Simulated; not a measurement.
# RbCsF8Au2, PBE: a self-consistent calculation at fixed positions

Program: an electronic-structure code (development build), plane waves with its own PAW datasets. The cell is a crystal's, with a point defect. It was generated, and needn't be a real material.

## Input

Lengths are in Å, energies in eV and positions fractional. Keys for the starting density, mixing and convergence are left out.

```yaml
crystal:
  lattice:
    - [0.040743, 6.279478, 0.095404]
    - [6.401186, 0.040743, -0.024447]
    - [3.244402, 3.068643, -5.982051]
  atoms:
    - { symbol: Rb, position: [0.265663, 0.250649, 0.496513] }
    - { symbol: Cs, position: [0.766892, 0.750813, 0.506056] }
    - { symbol: F, position: [0.780156, 0.265855, 0.769627] }
    - { symbol: F, position: [0.328703, 0.49096, 0.750043] }
    - { symbol: F, position: [0.456335, 0.962943, 0.767286] }
    - { symbol: F, position: [0.930674, 0.782215, 0.761759] }
    - { symbol: F, position: [0.739185, 0.538259, 0.229227] }
    - { symbol: F, position: [0.223445, 0.697914, 0.249536] }
    - { symbol: F, position: [0.023192, 0.232585, 0.220965] }
    - { symbol: F, position: [0.562008, 0.059673, 0.231661] }
    - { symbol: Au, position: [0.494135, 0.002079, 0.003044] }
    - { symbol: Au, position: [0.990466, 0.539755, 0.967485] }
kpoints:
  mp_grid: { grid: [3, 3, 3], shift: [0.0, 0.5, 0.0] }
magnetization:
  spin_polarized: true
scf:
  occupations: { method: gaussian, width: 0.0826 }
hamiltonian:
  pseudopotentials: { kind: paw }
  xc: pbe
total_charge: 1
basis:
  ecutwfc: 420
```

## Result

- Free energy: -41702.7260 eV per cell, -3475.2272 eV per atom (its zero depends on the PAW datasets)
- Energy extrapolated to zero smearing: -41702.7024 eV per cell
- Valence electrons: 111
- k-points at the start of the run: 14
- Spin: collinear
- Total spin moment of the cell: about 1.0 μB

Electrons near each atom are the smooth valence density's integral over a sphere (radii in Å: Rb 1.40, Cs 1.40, F 0.96, Au 1.40). The spheres may overlap, only waves up to 11 Å⁻¹ are summed, and the values aren't ionic charges. The spin moments are the program's own, from other spheres that don't overlap.

| Atom | Electrons | Spin moment, μB |
|---|---|---|
| Rb 1 | 7.44 | 0.00 |
| Cs 2 | 6.69 | 0.04 |
| F 3 | 6.59 | 0.05 |
| F 4 | 6.54 | 0.10 |
| F 5 | 6.61 | 0.05 |
| F 6 | 6.74 | 0.08 |
| F 7 | 6.61 | 0.05 |
| F 8 | 6.57 | 0.07 |
| F 9 | 6.55 | 0.11 |
| F 10 | 6.57 | 0.07 |
| Au 11 | 17.63 | 0.11 |
| Au 12 | 17.93 | 0.13 |

Long-wave Fourier components of the smooth valence density, as its integral over the cell times exp(-iG·r), in electrons:

| h k l | d, Å | Re | Im |
|---|---|---|---|
| 0 0 1 | 6.015 | 23.4 | 3.11 |
| 0 1 1 | 5.670 | -1.74 | 1.44 |
| 1 0 0 | 5.636 | -1.27 | 3.05 |
| 0 1 0 | 5.632 | -0.66 | 3.00 |
| 1 0 1 | 5.497 | -0.65 | 2.91 |
| 1 1 1 | 4.511 | -30.7 | -1.08 |
| 1 -1 0 | 4.453 | -31.8 | -4.40 |
| 1 1 0 | 3.637 | -34.0 | 4.87 |
| 1 -1 -1 | 3.626 | -37.2 | -4.78 |
| 1 1 2 | 3.581 | -38.8 | -2.45 |
| 1 -1 1 | 3.533 | -34.0 | -2.51 |
| 1 0 -1 | 3.427 | 0.54 | 2.92 |
| 0 1 2 | 3.411 | -0.09 | -2.86 |
| 0 1 -1 | 3.386 | 3.94 | 3.61 |

This state isn't known to be the ground state.
